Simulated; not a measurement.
# Ir2In9Ba, a composed functional: a self-consistent calculation at fixed positions

Program: an electronic-structure code (development build), plane waves with its own PAW datasets. The cell is a crystal's, with a point defect. It was generated, and needn't be a real material.

## Input

Lengths are in Å, energies in eV and positions fractional. Keys for the starting density, mixing and convergence are left out.

```yaml
crystal:
  lattice:
    - [4.392359, 7.935229, -0.023025]
    - [-4.588908, 8.048707, -0.128771]
    - [0.050988, -0.042258, 4.299224]
  atoms:
    - { symbol: Ir, position: [0.657942, 0.673131, 0.970514] }
    - { symbol: In, position: [0.341943, 0.323408, 0.987985] }
    - { symbol: Ba, position: [0.992394, 0.010617, 0.998919] }
    - { symbol: Ir, position: [0.416635, 0.783885, 0.512028] }
    - { symbol: In, position: [0.216163, 0.205462, 0.489321] }
    - { symbol: In, position: [0.788373, 0.416481, 0.510968] }
    - { symbol: In, position: [0.587168, 0.207258, 0.499816] }
    - { symbol: In, position: [0.800738, 0.79294, 0.503396] }
    - { symbol: In, position: [0.202845, 0.584835, 0.504891] }
    - { symbol: In, position: [0.001163, 0.491712, 0.004851] }
    - { symbol: In, position: [0.488341, 0.510344, 0.99094] }
    - { symbol: In, position: [0.510364, 0.999942, 0.010767] }
kpoints:
  mp_grid: { grid: [3, 3, 4], shift: [0.5, 0.0, 0.0] }
magnetization:
  spin_polarized: false
scf:
  occupations: { method: fermi_dirac }
  lower_state_search: "off"
hamiltonian:
  pseudopotentials: { kind: paw }
  xc: { exchange: r2scan, correlation: pbesol }
basis:
  ecutwfc: 500
```

## Result

- Free energy: -80483.9577 eV per cell, -6706.9965 eV per atom (its zero depends on the PAW datasets)
- Energy extrapolated to zero smearing: -80483.8693 eV per cell
- Valence electrons: 161
- k-points at the start of the run: 19
- Spin: not polarised

Electrons near each atom are the smooth valence density's integral over a sphere (radii in Å: Ir 1.40, In 1.40, Ba 1.40). The spheres may overlap, only waves up to 11 Å⁻¹ are summed, and the values aren't ionic charges.

| Atom | Electrons |
|---|---|
| Ir 1 | 16.00 |
| In 2 | 11.87 |
| Ba 3 | 7.31 |
| Ir 4 | 15.63 |
| In 5 | 11.47 |
| In 6 | 11.41 |
| In 7 | 11.51 |
| In 8 | 11.40 |
| In 9 | 11.45 |
| In 10 | 11.57 |
| In 11 | 11.52 |
| In 12 | 11.58 |

Long-wave Fourier components of the smooth valence density, as its integral over the cell times exp(-iG·r), in electrons:

| h k l | d, Å | Re | Im |
|---|---|---|---|
| 1 1 0 | 7.989 | -23.4 | -5.88 |
| 0 1 0 | 7.910 | -23.7 | 7.06 |
| 1 0 0 | 7.746 | -29.8 | 1.59 |
| 1 2 0 | 4.631 | 14.0 | 3.60 |
| 2 1 0 | 4.532 | 7.37 | 2.82 |
| 1 -1 0 | 4.489 | 8.22 | 4.82 |
| 0 0 1 | 4.298 | -4.57 | 4.28 |
| 2 2 0 | 3.994 | -3.77 | -1.91 |
| 0 2 0 | 3.955 | -6.16 | -3.53 |
| 2 0 0 | 3.873 | 2.25 | 0.99 |
| 0 1 -1 | 3.825 | -5.19 | 1.93 |
| 1 1 -1 | 3.815 | -12.3 | -1.42 |
| 1 0 1 | 3.776 | -8.86 | 1.64 |
| 1 1 1 | 3.755 | -7.86 | 0.35 |

This state isn't known to be the ground state.
